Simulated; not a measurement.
# O7SrAl2B2, r2SCAN: a self-consistent calculation at fixed positions

Program: an electronic-structure code (development build), plane waves with its own PAW datasets. The cell is a slab in vacuum. It was generated, and needn't be a real material.

## Input

Lengths are in Å, energies in eV and positions fractional. Keys for the starting density, mixing and convergence are left out.

```yaml
crystal:
  lattice:
    - [9.799301, 0.0, 0.0]
    - [0.046621, 5.003291, 0.0]
    - [0.0, 0.0, 13.426651]
  atoms:
    - { symbol: O, position: [0.597415, 0.256072, 0.127761] }
    - { symbol: O, position: [0.354669, 0.448309, 0.152796] }
    - { symbol: O, position: [0.405, 0.911609, 0.203253] }
    - { symbol: O, position: [0.271381, 0.831194, 0.060435] }
    - { symbol: O, position: [0.838187, 0.920278, 0.043663] }
    - { symbol: O, position: [0.981061, 0.833548, 0.193449] }
    - { symbol: O, position: [0.894335, 0.450544, 0.09958] }
    - { symbol: Sr, position: [0.129303, 0.266502, 0.124353] }
    - { symbol: Al, position: [0.486479, 0.25011, 0.202694] }
    - { symbol: Al, position: [0.776484, 0.238208, 0.045905] }
    - { symbol: B, position: [0.909277, 0.722803, 0.117131] }
    - { symbol: B, position: [0.346197, 0.740377, 0.141249] }
kpoints:
  mp_grid: { grid: [2, 4, 1], shift: [0.5, 0.0, 0.0] }
magnetization:
  spin_polarized: false
scf:
  occupations: { method: fermi_dirac }
  lower_state_search: "off"
hamiltonian:
  pseudopotentials: { kind: paw }
  xc: r2scan
basis:
  ecutwfc: 500
```

## Result

- Free energy: -8936.5164 eV per cell, -744.7097 eV per atom (its zero depends on the PAW datasets)
- Energy extrapolated to zero smearing: -8936.5087 eV per cell
- Valence electrons: 64
- k-points at the start of the run: 4
- Spin: not polarised

Electrons near each atom are the smooth valence density's integral over a sphere (radii in Å: O 0.95, Sr 1.40, Al 1.40, B 1.15). The spheres may overlap, only waves up to 11 Å⁻¹ are summed, and the values aren't ionic charges.

| Atom | Electrons |
|---|---|
| O 1 | 5.84 |
| O 2 | 5.89 |
| O 3 | 5.94 |
| O 4 | 5.79 |
| O 5 | 5.83 |
| O 6 | 5.79 |
| O 7 | 5.95 |
| Sr 8 | 7.95 |
| Al 9 | 4.51 |
| Al 10 | 3.19 |
| B 11 | 4.67 |
| B 12 | 5.13 |

Long-wave Fourier components of the smooth valence density, as the integral over the cell of the density times exp(-iG·r), in electrons:

| h k l | d, Å | Re | Im |
|---|---|---|---|
| 0 0 1 | 13.427 | 41.5 | -41.9 |
| 1 0 0 | 9.799 | 4.39 | -6.44 |
| 1 0 1 | 7.915 | -1.58 | -1.94 |
| 1 0 -1 | 7.915 | 12.6 | -1.41 |
| 0 0 2 | 6.713 | -0.62 | -46.1 |
| 1 0 2 | 5.538 | 0.75 | 3.10 |
| 1 0 -2 | 5.538 | 11.6 | 9.44 |
| 0 1 0 | 5.003 | 3.73 | 1.13 |
| 2 0 0 | 4.899 | 1.25 | 16.0 |
| 0 1 1 | 4.688 | 1.55 | -1.53 |
| 0 1 -1 | 4.688 | 1.68 | 1.05 |
| 2 0 1 | 4.603 | 5.85 | 4.08 |
| 2 0 -1 | 4.603 | -13.8 | 15.6 |
| 0 0 3 | 4.476 | -21.7 | -20.5 |

This state isn't known to be the ground state.
